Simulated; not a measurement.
# F6Rb2KCr, a composed functional: a self-consistent calculation at fixed positions

Program: an electronic-structure code (development build), plane waves with its own PAW datasets. The cell is a slab in vacuum. It was generated, and needn't be a real material.

## Input

Lengths are in Å, energies in eV and positions fractional. Keys for the starting density, mixing and convergence are left out.

```yaml
crystal:
  lattice:
    - [6.316901, 0.0, 0.0]
    - [3.193549, 5.459609, 0.0]
    - [0.0, 0.0, 21.19740021]
  atoms:
    - { symbol: F, position: [0.520348, 0.513608, 0.58643746] }
    - { symbol: F, position: [0.894496, 0.332405, 0.44763138] }
    - { symbol: F, position: [0.883863, 0.879377, 0.44914218] }
    - { symbol: F, position: [0.490824, 0.074162, 0.58827527] }
    - { symbol: F, position: [0.356705, 0.863827, 0.45466662] }
    - { symbol: F, position: [0.117062, 0.519663, 0.59900743] }
    - { symbol: Rb, position: [0.367986, 0.36759, 0.46093103] }
    - { symbol: Rb, position: [0.009672, 0.077045, 0.58437186] }
    - { symbol: K, position: [0.715951, 0.689917, 0.52011702] }
    - { symbol: Cr, position: [0.053944, 0.041957, 0.40099257], spin: 3.0 }
kpoints:
  mp_grid: { grid: [4, 4, 1], shift: [0.5, 0.5, 0.0] }
magnetization:
  spin_polarized: true
scf:
  occupations: { method: fermi_dirac }
hamiltonian:
  pseudopotentials: { kind: paw }
  xc: { exchange: r2scan, correlation: pbe }
efield:
  axis: 3
  dipole_correction: true
basis:
  ecutwfc: 500
```

## Result

- Free energy: -16341.7162 eV per cell, -1634.1716 eV per atom (its zero depends on the PAW datasets)
- Energy extrapolated to zero smearing: -16341.6424 eV per cell
- Valence electrons: 83
- k-points at the start of the run: 8
- Spin: collinear
- Total spin moment of the cell: about 3.0 μB

Electrons near each atom are the smooth valence density's integral over a sphere (radii in Å: F 0.96, Rb 1.40, K 1.40, Cr 1.40). The spheres may overlap, only waves up to 11 Å⁻¹ are summed, and the values aren't ionic charges. The spin moments are the program's own, from other spheres that don't overlap.

| Atom | Electrons | Spin moment, μB |
|---|---|---|
| F 1 | 6.59 | -0.34 |
| F 2 | 6.76 | 0.00 |
| F 3 | 6.72 | 0.03 |
| F 4 | 6.58 | -0.34 |
| F 5 | 6.73 | 0.00 |
| F 6 | 6.51 | -0.49 |
| Rb 7 | 7.45 | 0.00 |
| Rb 8 | 7.45 | 0.00 |
| K 9 | 7.93 | -0.01 |
| Cr 10 | 13.19 | 2.93 |

Long-wave Fourier components of the smooth valence density, as its integral over the cell times exp(-iG·r), in electrons:

| h k l | d, Å | Re | Im |
|---|---|---|---|
| 0 0 1 | 21.197 | -73.7 | 0.55 |
| 0 0 2 | 10.599 | 49.3 | 0.18 |
| 0 0 3 | 7.066 | -18.2 | -2.99 |
| 1 1 0 | 5.483 | 7.61 | -7.80 |
| 0 1 0 | 5.460 | 8.92 | -2.25 |
| 1 0 0 | 5.453 | 9.44 | -2.93 |
| 1 1 1 | 5.308 | -11.3 | 0.51 |
| 1 1 -1 | 5.308 | -0.11 | 13.6 |
| 0 0 4 | 5.299 | -9.56 | 7.73 |
| 0 1 1 | 5.287 | -7.61 | -7.78 |
| 0 1 -1 | 5.287 | -6.66 | 9.77 |
| 1 0 1 | 5.281 | -7.72 | -7.01 |
| 1 0 -1 | 5.281 | -6.71 | 9.95 |
| 1 1 2 | 4.870 | 9.63 | 5.55 |

This state isn't known to be the ground state.
